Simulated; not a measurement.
# CdN3O6Rb, a composed functional: a self-consistent calculation at fixed positions

Program: an electronic-structure code (development build), plane waves with its own PAW datasets. The cell matches entry 1531097 of the Crystallography Open Database, at 0.980 times its volume per atom.

## Input

Lengths are in Å, energies in eV and positions fractional. Keys for the starting density, mixing and convergence are left out.

```yaml
crystal:
  lattice:
    - [3.78910446, 2.1876379, 3.05800448]
    - [-3.78910446, 2.1876379, 3.05800448]
    - [0.0, -4.37528573, 3.05800448]
  atoms:
    - { symbol: Cd, position: [0.0123, 0.0122, 0.0123] }
    - { symbol: "N", position: [0.0294, 0.0757, 0.4633] }
    - { symbol: "N", position: [0.4633, 0.0294, 0.0757] }
    - { symbol: "N", position: [0.0757, 0.4633, 0.0294] }
    - { symbol: O, position: [0.8367, 0.0636, 0.5892] }
    - { symbol: O, position: [0.5892, 0.8367, 0.0636] }
    - { symbol: O, position: [0.0636, 0.5892, 0.8367] }
    - { symbol: O, position: [0.2325, 0.0682, 0.577] }
    - { symbol: O, position: [0.577, 0.2325, 0.0682] }
    - { symbol: O, position: [0.0682, 0.577, 0.2325] }
    - { symbol: Rb, position: [0.5476, 0.5475, 0.5476] }
kpoints:
  mp_grid: { grid: [4, 4, 4], shift: [0.0, 0.0, 0.0] }
magnetization:
  spin_polarized: false
scf:
  occupations: { method: fermi_dirac }
hamiltonian:
  pseudopotentials: { kind: paw }
  xc:
    exchange: { pbe: { weight: 1.0, kappa: 1.196, mu: 0.106 } }
    correlation: lda
basis:
  ecutwfc: 420
```

## Result

- Free energy: -15996.4040 eV per cell, -1454.2185 eV per atom (its zero depends on the PAW datasets)
- Energy extrapolated to zero smearing: -15996.4040 eV per cell
- Valence electrons: 80
- k-points at the start of the run: 36
- Spin: not polarised

Electrons near each atom are the smooth valence density's integral over a sphere (radii in Å: Cd 1.40, N 1.02, O 0.95, Rb 1.40). The spheres may overlap, only waves up to 11 Å⁻¹ are summed, and the values aren't ionic charges.

| Atom | Electrons |
|---|---|
| Cd 1 | 18.59 |
| N 2 | 6.14 |
| N 3 | 6.14 |
| N 4 | 6.14 |
| O 5 | 6.00 |
| O 6 | 6.00 |
| O 7 | 6.00 |
| O 8 | 5.98 |
| O 9 | 5.98 |
| O 10 | 5.98 |
| Rb 11 | 7.46 |

Long-wave Fourier components of the smooth valence density, as the integral over the cell of the density times exp(-iG·r), in electrons:

| h k l | d, Å | Re | Im |
|---|---|---|---|
| 0 0 1 | 5.338 | 18.6 | -2.83 |
| 0 1 0 | 5.338 | 18.6 | -2.82 |
| 1 0 0 | 5.338 | 18.6 | -2.83 |
| 0 1 -1 | 3.789 | 8.91 | 2.39 |
| 1 0 -1 | 3.789 | 8.91 | -2.37 |
| 1 -1 0 | 3.789 | 8.91 | 2.36 |
| 0 1 1 | 3.760 | 9.20 | 1.53 |
| 1 0 1 | 3.760 | 9.19 | 1.52 |
| 1 1 0 | 3.760 | 9.20 | 1.53 |
| 1 -1 1 | 3.090 | -5.61 | 4.22 |
| 1 -1 -1 | 3.090 | -5.61 | -4.23 |
| 1 1 -1 | 3.090 | -5.61 | 4.23 |
| 1 1 1 | 3.058 | -1.67 | 12.2 |
| 0 0 2 | 2.669 | 25.4 | -16.0 |

This state isn't known to be the ground state.
